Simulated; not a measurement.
# Br6Cs2Pd, r2SCAN: a self-consistent calculation at fixed positions

Program: an electronic-structure code (development build), plane waves with its own PAW datasets. The cell is a known structure type with other elements put in, at an estimated volume. It was generated, and needn't be a real material.

## Input

Lengths are in Å, energies in eV and positions fractional. Keys for the starting density, mixing and convergence are left out.

```yaml
crystal:
  lattice:
    - [0.0, 5.215707, 5.215707]
    - [5.215707, 0.0, 5.215707]
    - [5.215707, 5.215707, 0.0]
  atoms:
    - { symbol: Br, position: [0.7647, 0.2353, 0.2353] }
    - { symbol: Br, position: [0.2353, 0.7647, 0.2353] }
    - { symbol: Br, position: [0.2353, 0.7647, 0.7647] }
    - { symbol: Br, position: [0.7647, 0.2353, 0.7647] }
    - { symbol: Br, position: [0.2353, 0.2353, 0.7647] }
    - { symbol: Br, position: [0.7647, 0.7647, 0.2353] }
    - { symbol: Cs, position: [0.25, 0.25, 0.25] }
    - { symbol: Cs, position: [0.75, 0.75, 0.75] }
    - { symbol: Pd, position: [0.0, 0.0, 0.0] }
kpoints:
  mp_grid: { grid: [3, 3, 3], shift: [0.0, 0.0, 0.0] }
magnetization:
  spin_polarized: false
scf:
  occupations: { method: gaussian, width: 0.0859 }
  lower_state_search: "off"
hamiltonian:
  pseudopotentials: { kind: paw }
  xc: r2scan
total_charge: -2
basis:
  ecutwfc: 500
```

## Result

- Free energy: -35114.2942 eV per cell, -3901.5882 eV per atom (its zero depends on the PAW datasets)
- Energy extrapolated to zero smearing: -35114.2716 eV per cell
- Valence electrons: 80
- k-points at the start of the run: 4
- Spin: not polarised

Electrons near each atom are the smooth valence density's integral over a sphere (radii in Å: Br 1.40, Cs 1.40, Pd 1.40). The spheres may overlap, only waves up to 11 Å⁻¹ are summed, and the values aren't ionic charges.

| Atom | Electrons |
|---|---|
| Br 1 | 6.24 |
| Br 2 | 6.24 |
| Br 3 | 6.24 |
| Br 4 | 6.24 |
| Br 5 | 6.24 |
| Br 6 | 6.24 |
| Cs 7 | 6.73 |
| Cs 8 | 6.73 |
| Pd 9 | 17.66 |

Long-wave Fourier components of the smooth valence density, as its integral over the cell times exp(-iG·r), in electrons:

| h k l | d, Å | Re | Im |
|---|---|---|---|
| 0 1 0 | 6.023 | 19.0 | 0.00 |
| 1 0 0 | 6.023 | 19.0 | 0.00 |
| 1 1 1 | 6.023 | 19.0 | 0.00 |
| 0 0 1 | 6.023 | 19.0 | 0.00 |
| 0 1 1 | 5.216 | 14.3 | 0.00 |
| 1 0 1 | 5.216 | 14.3 | 0.00 |
| 1 1 0 | 5.216 | 14.3 | 0.00 |
| 1 2 1 | 3.688 | 14.0 | 0.00 |
| 1 -1 0 | 3.688 | 14.0 | 0.00 |
| 2 1 1 | 3.688 | 14.0 | 0.00 |
| 0 1 -1 | 3.688 | 14.0 | 0.00 |
| 1 0 -1 | 3.688 | 14.0 | 0.00 |
| 1 1 2 | 3.688 | 14.0 | 0.00 |
| 0 2 1 | 3.145 | 11.5 | 0.00 |

This state isn't known to be the ground state.
